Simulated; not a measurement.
# CaIn2Ge2, r2SCANh: a self-consistent calculation at fixed positions

Program: an electronic-structure code (development build), plane waves with its own PAW datasets. The cell is a known structure type with other elements put in, at an estimated volume. It was generated, and needn't be a real material.

## Input

Lengths are in Å, energies in eV and positions fractional. Keys for the starting density, mixing and convergence are left out.

```yaml
crystal:
  lattice:
    - [0.0, 4.633602, 0.0]
    - [4.633602, 0.0, 0.0]
    - [2.316801, 2.316801, -5.350084]
  atoms:
    - { symbol: Ca, position: [0.0, 0.0, 0.0] }
    - { symbol: In, position: [0.75, 0.25, 0.5] }
    - { symbol: In, position: [0.25, 0.75, 0.5] }
    - { symbol: Ge, position: [0.379, 0.379, 0.242] }
    - { symbol: Ge, position: [0.621, 0.621, 0.758] }
kpoints:
  mp_grid: { grid: [3, 3, 2], shift: [0, 0, 0] }
magnetization:
  spin_polarized: false
scf:
  occupations: { method: fermi_dirac }
hamiltonian:
  pseudopotentials: { kind: paw }
  xc: r2scanh
basis:
  ecutwfc: 500
```

## Result

The hybrid ran on the mesh above. Its free energy and density were then corrected to a 4×4×4 mesh, by adding the change that an r2SCAN run showed between the two meshes.

- Free energy: -21650.6332 eV per cell, -4330.1266 eV per atom (its zero depends on the PAW datasets)
- Valence electrons: 64
- k-points at the start of the run: 8
- Spin: not polarised

Electrons near each atom are the smooth valence density's integral over a sphere (radii in Å: Ca 1.40, In 1.40, Ge 1.40). The spheres may overlap, only waves up to 11 Å⁻¹ are summed, and the values aren't ionic charges.

| Atom | Electrons |
|---|---|
| Ca 1 | 8.28 |
| In 2 | 11.64 |
| In 3 | 11.64 |
| Ge 4 | 13.05 |
| Ge 5 | 13.05 |

Long-wave Fourier components of the smooth valence density, as its integral over the cell times exp(-iG·r), in electrons:

| h k l | d, Å | Re | Im |
|---|---|---|---|
| 0 0 1 | 5.350 | -12.3 | 0.00 |
| 0 1 0 | 4.252 | -9.54 | 0.00 |
| 0 1 1 | 4.252 | -9.55 | 0.00 |
| 1 0 0 | 4.252 | -9.54 | 0.00 |
| 1 0 1 | 4.252 | -9.55 | 0.00 |
| 1 1 1 | 3.276 | 9.94 | 0.00 |
| 1 -1 0 | 3.276 | 9.94 | 0.00 |
| 0 1 2 | 2.826 | 17.5 | 0.00 |
| 0 1 -1 | 2.826 | 17.5 | 0.00 |
| 1 0 2 | 2.826 | 17.5 | 0.00 |
| 1 0 -1 | 2.826 | 17.5 | 0.00 |
| 1 1 0 | 2.794 | 20.3 | 0.00 |
| 1 1 2 | 2.794 | 20.3 | 0.00 |
| 1 -1 1 | 2.794 | 20.2 | 0.00 |

This state isn't known to be the ground state.
